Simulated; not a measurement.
# PbNa, PBE: a self-consistent calculation at fixed positions

Program: an electronic-structure code (development build), plane waves with its own PAW datasets. The system is an isolated atom, molecule or cluster in a periodic box.

## Input

Lengths are in Å, energies in eV and positions fractional. Keys for the starting density, mixing and convergence are left out.

```yaml
crystal:
  lattice:
    - [10.021595, 0.0, 0.0]
    - [0.0, 10.021595, 0.0]
    - [0.0, 0.0, 10.021595]
  atoms:
    - { symbol: Pb, position: [0.5, 0.5, 0.358504483], spin: 0.5 }
    - { symbol: Na, position: [0.5, 0.5, 0.641495517], spin: 0.5 }
kpoints:
  mp_grid: { grid: [1, 1, 1], shift: [0.0, 0.0, 0.0] }
magnetization:
  spin_polarized: true
scf:
  occupations: { method: fermi_dirac }
hamiltonian:
  pseudopotentials: { kind: paw }
  xc: pbe
basis:
  ecutwfc: 420
```

## Result

- Free energy: -13389.9171 eV per cell, -6694.9586 eV per atom (its zero depends on the PAW datasets)
- Energy extrapolated to zero smearing: -13389.8468 eV per cell
- Valence electrons: 23
- k-points at the start of the run: 1
- Spin: collinear
- Total spin moment of the cell: about 2.4 μB

Electrons near each atom are the smooth valence density's integral over a sphere (radii in Å: Pb 1.40, Na 1.40). The spheres may overlap, only waves up to 11 Å⁻¹ are summed, and the values aren't ionic charges. The spin moments are the program's own, from other spheres that don't overlap.

| Atom | Electrons | Spin moment, μB |
|---|---|---|
| Pb 1 | 11.93 | 0.50 |
| Na 2 | 8.22 | 0.08 |

Long-wave Fourier components of the smooth valence density, as its integral over the cell times exp(-iG·r), in electrons:

| h k l | d, Å | Re | Im |
|---|---|---|---|
| 0 0 1 | 10.022 | -13.8 | -3.89 |
| 0 1 0 | 10.022 | -21.6 | 0.00 |
| 1 0 0 | 10.022 | -21.6 | 0.00 |
| 0 1 1 | 7.086 | 13.1 | 3.36 |
| 0 1 -1 | 7.086 | 13.1 | -3.36 |
| 1 0 1 | 7.086 | 13.1 | 3.36 |
| 1 0 -1 | 7.086 | 13.1 | -3.36 |
| 1 1 0 | 7.086 | 20.5 | 0.00 |
| 1 -1 0 | 7.086 | 20.5 | 0.00 |
| 1 1 1 | 5.786 | -12.4 | -2.90 |
| 1 1 -1 | 5.786 | -12.4 | 2.90 |
| 1 -1 1 | 5.786 | -12.4 | -2.90 |
| 1 -1 -1 | 5.786 | -12.4 | 2.90 |
| 0 0 2 | 5.011 | -3.53 | 3.08 |

This state isn't known to be the ground state.
